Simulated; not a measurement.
# HgF, Hartree-Fock: a self-consistent calculation at fixed positions

Program: an electronic-structure code (development build), plane waves with its own PAW datasets. The cell is a known structure type with other elements put in, at an estimated volume. It was generated, and needn't be a real material.

## Input

Lengths are in Å, energies in eV and positions fractional. Keys for the starting density, mixing and convergence are left out.

```yaml
crystal:
  lattice:
    - [0.0, 2.771521, 2.771521]
    - [2.771521, 0.0, 2.771521]
    - [2.771521, 2.771521, 0.0]
  atoms:
    - { symbol: Hg, position: [0.0, 0.0, 0.0] }
    - { symbol: F, position: [0.25, 0.25, 0.25] }
kpoints:
  mp_grid: { grid: [3, 3, 3], shift: [0, 0, 0] }
magnetization:
  spin_polarized: false
scf:
  occupations: { method: fermi_dirac, width: 0.0253 }
hamiltonian:
  pseudopotentials: { kind: paw }
  xc: hf
basis:
  ecutwfc: 420
```

## Result

The hybrid ran on the mesh above. Its free energy and density were then corrected to a 6×6×6 mesh, by adding the change that a PBE run showed between the two meshes.

- Free energy: -14479.7607 eV per cell, -7239.8804 eV per atom (its zero depends on the PAW datasets)
- Valence electrons: 27
- k-points at the start of the run: 4
- Spin: not polarised

Electrons near each atom are the smooth valence density's integral over a sphere (radii in Å: Hg 1.40, F 0.96). The spheres may overlap, only waves up to 11 Å⁻¹ are summed, and the values aren't ionic charges.

| Atom | Electrons |
|---|---|
| Hg 1 | 18.25 |
| F 2 | 6.80 |

Long-wave Fourier components of the smooth valence density, as its integral over the cell times exp(-iG·r), in electrons:

| h k l | d, Å | Re | Im |
|---|---|---|---|
| 0 0 1 | 3.200 | 13.1 | -5.74 |
| 0 1 0 | 3.200 | 13.1 | -5.74 |
| 1 0 0 | 3.200 | 13.1 | -5.74 |
| 1 1 1 | 3.200 | 13.1 | 5.74 |
| 0 1 1 | 2.772 | 6.39 | 0.00 |
| 1 0 1 | 2.772 | 6.39 | 0.00 |
| 1 1 0 | 2.772 | 6.39 | 0.00 |
| 0 1 -1 | 1.960 | 11.6 | 0.00 |
| 1 0 -1 | 1.960 | 11.6 | 0.00 |
| 1 1 2 | 1.960 | 11.6 | 0.00 |
| 1 -1 0 | 1.960 | 11.6 | 0.00 |
| 1 2 1 | 1.960 | 11.6 | 0.00 |
| 2 1 1 | 1.960 | 11.6 | 0.00 |
| 0 1 2 | 1.671 | 5.69 | 3.18 |

A later search on this cell and these settings reached a lower state, so the state above isn't the ground state.
